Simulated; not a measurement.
# Cu6As4, a composed functional: a self-consistent calculation at fixed positions

Program: an electronic-structure code (development build), plane waves with its own PAW datasets. The cell is a known structure type with other elements put in, at an estimated volume. It was generated, and needn't be a real material.

## Input

Lengths are in Å, energies in eV and positions fractional. Keys for the starting density, mixing and convergence are left out.

```yaml
crystal:
  lattice:
    - [5.978142, 0.0, 0.0]
    - [0.0, 5.978142, 0.0]
    - [0.0, 0.0, 5.978142]
  atoms:
    - { symbol: Cu, position: [0.0, 0.5, 0.5] }
    - { symbol: Cu, position: [0.0, 0.5, 0.0] }
    - { symbol: Cu, position: [0.5, 0.0, 0.5] }
    - { symbol: Cu, position: [0.0, 0.0, 0.5] }
    - { symbol: Cu, position: [0.5, 0.0, 0.0] }
    - { symbol: Cu, position: [0.5, 0.5, 0.0] }
    - { symbol: As, position: [0.25, 0.25, 0.25] }
    - { symbol: As, position: [0.25, 0.75, 0.75] }
    - { symbol: As, position: [0.75, 0.75, 0.25] }
    - { symbol: As, position: [0.75, 0.25, 0.75] }
kpoints:
  mp_grid: { grid: [2, 2, 2], shift: [0, 0, 0] }
magnetization:
  spin_polarized: false
scf:
  occupations: { method: cold, width: 0.0211 }
hamiltonian:
  pseudopotentials: { kind: paw }
  xc:
    exchange: pbe
    correlation: pbe
    exx: { coeff: 0.117, omega: 0.203 }
basis:
  ecutwfc: 420
```

## Result

The hybrid ran on the mesh above. Its free energy and density were then corrected to a 3×3×3 mesh, by adding the change that a PBE run showed between the two meshes.

- Free energy: -59171.4007 eV per cell, -5917.1401 eV per atom (its zero depends on the PAW datasets)
- Valence electrons: 174
- k-points at the start of the run: 4
- Spin: not polarised

Electrons near each atom are the smooth valence density's integral over a sphere (radii in Å: Cu 1.40, As 1.40). The spheres may overlap, only waves up to 11 Å⁻¹ are summed, and the values aren't ionic charges.

| Atom | Electrons |
|---|---|
| Cu 1 | 18.36 |
| Cu 2 | 18.36 |
| Cu 3 | 18.36 |
| Cu 4 | 18.36 |
| Cu 5 | 18.36 |
| Cu 6 | 18.36 |
| As 7 | 13.99 |
| As 8 | 13.99 |
| As 9 | 13.99 |
| As 10 | 13.99 |

Long-wave Fourier components of the smooth valence density, as its integral over the cell times exp(-iG·r), in electrons:

| h k l | d, Å | Re | Im |
|---|---|---|---|
| 0 1 1 | 4.227 | -32.7 | 0.00 |
| 0 1 -1 | 4.227 | -32.7 | 0.00 |
| 1 0 1 | 4.227 | -32.7 | 0.00 |
| 1 0 -1 | 4.227 | -32.7 | 0.00 |
| 1 1 0 | 4.227 | -32.7 | 0.00 |
| 1 -1 0 | 4.227 | -32.7 | 0.00 |
| 1 1 1 | 3.451 | 0.00 | 43.4 |
| 1 1 -1 | 3.451 | 0.00 | -43.4 |
| 1 -1 1 | 3.451 | 0.00 | -43.4 |
| 1 -1 -1 | 3.451 | 0.00 | 43.4 |
| 0 0 2 | 2.989 | 47.3 | 0.00 |
| 0 2 0 | 2.989 | 47.3 | 0.00 |
| 2 0 0 | 2.989 | 47.3 | 0.00 |
| 1 1 2 | 2.441 | -26.1 | 0.00 |

This state isn't known to be the ground state.
